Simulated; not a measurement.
# Sb4Ce4Te4, PBE: a self-consistent calculation at fixed positions

Program: an electronic-structure code (development build), plane waves with its own PAW datasets. The cell is strained, with displaced atoms. It was generated, and needn't be a real material.

## Input

Lengths are in Å, energies in eV and positions fractional. Keys for the starting density, mixing and convergence are left out.

```yaml
crystal:
  lattice:
    - [19.372512, 0.52174, -0.011062]
    - [0.119252, 4.433758, -0.063497]
    - [-0.002537, -0.063701, 4.449647]
  atoms:
    - { symbol: Sb, position: [0.497815, 0.817006, 0.262025] }
    - { symbol: Sb, position: [0.000999, 0.25958, 0.750227] }
    - { symbol: Sb, position: [0.999587, 0.683024, 0.329024] }
    - { symbol: Sb, position: [0.49697, 0.287341, 0.73721] }
    - { symbol: Ce, position: [0.36192, 0.250951, 0.263763] }
    - { symbol: Ce, position: [0.135075, 0.793308, 0.761903] }
    - { symbol: Ce, position: [0.866359, 0.252123, 0.197629] }
    - { symbol: Ce, position: [0.641873, 0.779057, 0.71206] }
    - { symbol: Te, position: [0.186462, 0.276913, 0.312258] }
    - { symbol: Te, position: [0.318488, 0.80514, 0.790338] }
    - { symbol: Te, position: [0.678958, 0.284261, 0.204805] }
    - { symbol: Te, position: [0.808147, 0.801064, 0.761146] }
kpoints:
  mp_grid: { grid: [1, 4, 4], shift: [0.0, 0.5, 0.5] }
magnetization:
  spin_polarized: false
scf:
  occupations: { method: fermi_dirac }
  lower_state_search: "off"
hamiltonian:
  pseudopotentials: { kind: paw }
  xc: pbe
basis:
  ecutwfc: 420
```

## Result

- Free energy: -80172.6661 eV per cell, -6681.0555 eV per atom (its zero depends on the PAW datasets)
- Energy extrapolated to zero smearing: -80172.1280 eV per cell
- Valence electrons: 172
- k-points at the start of the run: 8
- Spin: not polarised

Electrons near each atom are the smooth valence density's integral over a sphere (radii in Å: Sb 1.40, Ce 1.40, Te 1.40). The spheres may overlap, only waves up to 11 Å⁻¹ are summed, and the values aren't ionic charges.

| Atom | Electrons |
|---|---|
| Sb 1 | 13.07 |
| Sb 2 | 13.17 |
| Sb 3 | 13.15 |
| Sb 4 | 13.06 |
| Ce 5 | 9.28 |
| Ce 6 | 9.26 |
| Ce 7 | 9.25 |
| Ce 8 | 9.25 |
| Te 9 | 14.17 |
| Te 10 | 14.18 |
| Te 11 | 14.18 |
| Te 12 | 14.19 |

Long-wave Fourier components of the smooth valence density, as the integral over the cell of the density times exp(-iG·r), in electrons:

| h k l | d, Å | Re | Im |
|---|---|---|---|
| 1 0 0 | 19.352 | -1.00 | -0.34 |
| 2 0 0 | 9.676 | 8.83 | -0.10 |
| 3 0 0 | 6.450 | 2.68 | -2.47 |
| 4 0 0 | 4.838 | 13.8 | 2.30 |
| 0 0 1 | 4.448 | -3.98 | 2.57 |
| 0 1 0 | 4.428 | 3.24 | -2.97 |
| 1 1 0 | 4.367 | -8.29 | -1.63 |
| 1 0 1 | 4.335 | -5.23 | 7.83 |
| 1 0 -1 | 4.335 | -3.69 | 3.97 |
| 1 -1 0 | 4.266 | -5.53 | -0.68 |
| 2 1 0 | 4.111 | -12.7 | 3.57 |
| 2 0 1 | 4.042 | -15.0 | 5.43 |
| 2 0 -1 | 4.042 | -1.46 | 6.69 |
| 2 -1 0 | 3.947 | 0.95 | 7.89 |

This state isn't known to be the ground state. Spin polarisation was switched off, and a magnetic state may lie much lower.
